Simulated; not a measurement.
# CeSn2Ni2, PBE: a self-consistent calculation at fixed positions

Program: an electronic-structure code (development build), plane waves with its own PAW datasets. The cell is strained, with displaced atoms. It was generated, and needn't be a real material.

## Input

Lengths are in Å, energies in eV and positions fractional. Keys for the starting density, mixing and convergence are left out.

```yaml
crystal:
  lattice:
    - [0.001449, 4.391185, 0.010179]
    - [4.367226, 0.001449, 0.007496]
    - [2.175771, 2.184683, -4.971003]
  atoms:
    - { symbol: Ce, position: [0.03743, 0.016735, 0.980104], spin: 1.0 }
    - { symbol: Sn, position: [0.372838, 0.349813, 0.287876] }
    - { symbol: Sn, position: [0.636949, 0.63643, 0.732401] }
    - { symbol: Ni, position: [0.750337, 0.255554, 0.51664], spin: 2.0 }
    - { symbol: Ni, position: [0.279648, 0.78008, 0.524365], spin: 2.0 }
kpoints:
  mp_grid: { grid: [5, 5, 4], shift: [0.0, 0.0, 0.0] }
magnetization:
  spin_polarized: true
scf:
  occupations: { method: tetrahedron }
hamiltonian:
  pseudopotentials: { kind: paw }
  xc: pbe
basis:
  ecutwfc: 420
```

## Result

- Free energy: -30304.9478 eV per cell, -6060.9896 eV per atom (its zero depends on the PAW datasets)
- Valence electrons: 76
- k-points at the start of the run: 51
- Spin: collinear
- Total spin moment of the cell: about 0.7 μB

Electrons near each atom are the smooth valence density's integral over a sphere (radii in Å: Ce 1.40, Sn 1.40, Ni 1.38). The spheres may overlap, only waves up to 11 Å⁻¹ are summed, and the values aren't ionic charges. The spin moments are the program's own, from other spheres that don't overlap.

| Atom | Electrons | Spin moment, μB |
|---|---|---|
| Ce 1 | 9.30 | 0.63 |
| Sn 2 | 12.63 | 0.00 |
| Sn 3 | 12.70 | 0.00 |
| Ni 4 | 17.90 | -0.01 |
| Ni 5 | 17.99 | -0.01 |

Long-wave Fourier components of the smooth valence density, as the integral over the cell of the density times exp(-iG·r), in electrons:

| h k l | d, Å | Re | Im |
|---|---|---|---|
| 0 0 1 | 4.980 | -27.8 | 5.45 |
| 1 0 0 | 4.025 | -9.86 | -0.91 |
| 1 0 1 | 4.011 | -2.04 | -0.37 |
| 0 1 0 | 4.005 | -3.45 | -1.52 |
| 0 1 1 | 3.994 | -9.64 | 1.16 |
| 1 1 1 | 3.098 | -4.34 | 7.12 |
| 1 -1 0 | 3.095 | -6.38 | -2.36 |
| 1 0 -1 | 2.654 | 17.4 | -0.80 |
| 0 1 -1 | 2.647 | 14.8 | 0.52 |
| 1 0 2 | 2.642 | 12.9 | -0.72 |
| 0 1 2 | 2.639 | 18.7 | -1.67 |
| 1 1 0 | 2.637 | 25.6 | -6.38 |
| 1 -1 -1 | 2.630 | 27.0 | 2.87 |
| 1 -1 1 | 2.628 | 25.3 | -2.34 |

This state isn't known to be the ground state. An open f shell has many self-consistent states, and a run often ends in a higher one.
